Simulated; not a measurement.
# CoPtF6, r2SCAN0: a self-consistent calculation at fixed positions

Program: an electronic-structure code (development build), plane waves with its own PAW datasets. The cell is a known structure type with other elements put in, at an estimated volume. It was generated, and needn't be a real material.

## Input

Lengths are in Å, energies in eV and positions fractional. Keys for the starting density, mixing and convergence are left out.

```yaml
crystal:
  lattice:
    - [4.929051, 0.0, 0.0]
    - [-2.464525, 4.268687, 0.0]
    - [0.0, -2.845788, 4.668803]
  atoms:
    - { symbol: Co, position: [0.0, 0.0, 0.0] }
    - { symbol: Pt, position: [0.5, 0.0, 0.5] }
    - { symbol: F, position: [0.2743, 0.1651, 0.7361] }
    - { symbol: F, position: [0.571, 0.8453, 0.7361] }
    - { symbol: F, position: [0.8908, 0.4618, 0.7361] }
    - { symbol: F, position: [0.7257, 0.8349, 0.2639] }
    - { symbol: F, position: [0.429, 0.1547, 0.2639] }
    - { symbol: F, position: [0.1092, 0.5382, 0.2639] }
kpoints:
  mp_grid: { grid: [3, 3, 2], shift: [0, 0, 0] }
magnetization:
  spin_polarized: false
scf:
  occupations: { method: fermi_dirac }
hamiltonian:
  pseudopotentials: { kind: paw }
  xc: r2scan0
basis:
  ecutwfc: 500
```

## Result

The hybrid ran on the mesh above. Its free energy and density were then corrected to a 5×5×4 mesh, by adding the change that an r2SCAN run showed between the two meshes.

- Free energy: -22512.3773 eV per cell, -2814.0472 eV per atom (its zero depends on the PAW datasets)
- Valence electrons: 77
- k-points at the start of the run: 10
- Spin: not polarised

Electrons near each atom are the smooth valence density's integral over a sphere (radii in Å: Co 1.39, Pt 1.40, F 0.96). The spheres may overlap, only waves up to 11 Å⁻¹ are summed, and the values aren't ionic charges.

| Atom | Electrons |
|---|---|
| Co 1 | 15.94 |
| Pt 2 | 18.13 |
| F 3 | 6.80 |
| F 4 | 6.80 |
| F 5 | 6.80 |
| F 6 | 6.80 |
| F 7 | 6.80 |
| F 8 | 6.80 |

Long-wave Fourier components of the smooth valence density, as its integral over the cell times exp(-iG·r), in electrons:

| h k l | d, Å | Re | Im |
|---|---|---|---|
| 0 0 1 | 4.669 | -2.83 | 0.00 |
| 0 1 -1 | 4.083 | -2.56 | 0.00 |
| 1 0 0 | 4.083 | -2.60 | 0.00 |
| 1 -1 0 | 4.083 | -2.62 | 0.00 |
| 1 0 -1 | 3.645 | 26.8 | 0.00 |
| 1 -1 1 | 3.645 | 26.7 | 0.00 |
| 0 1 0 | 3.645 | 26.7 | 0.00 |
| 0 1 -2 | 2.707 | 20.8 | 0.00 |
| 1 -1 -1 | 2.707 | 20.8 | 0.00 |
| 1 0 1 | 2.707 | 20.7 | 0.00 |
| 1 1 -1 | 2.465 | 5.82 | 0.00 |
| 1 -2 1 | 2.465 | 5.73 | 0.00 |
| 2 -1 0 | 2.465 | 5.76 | 0.00 |
| 1 0 -2 | 2.342 | 5.23 | 0.00 |

This state isn't known to be the ground state.
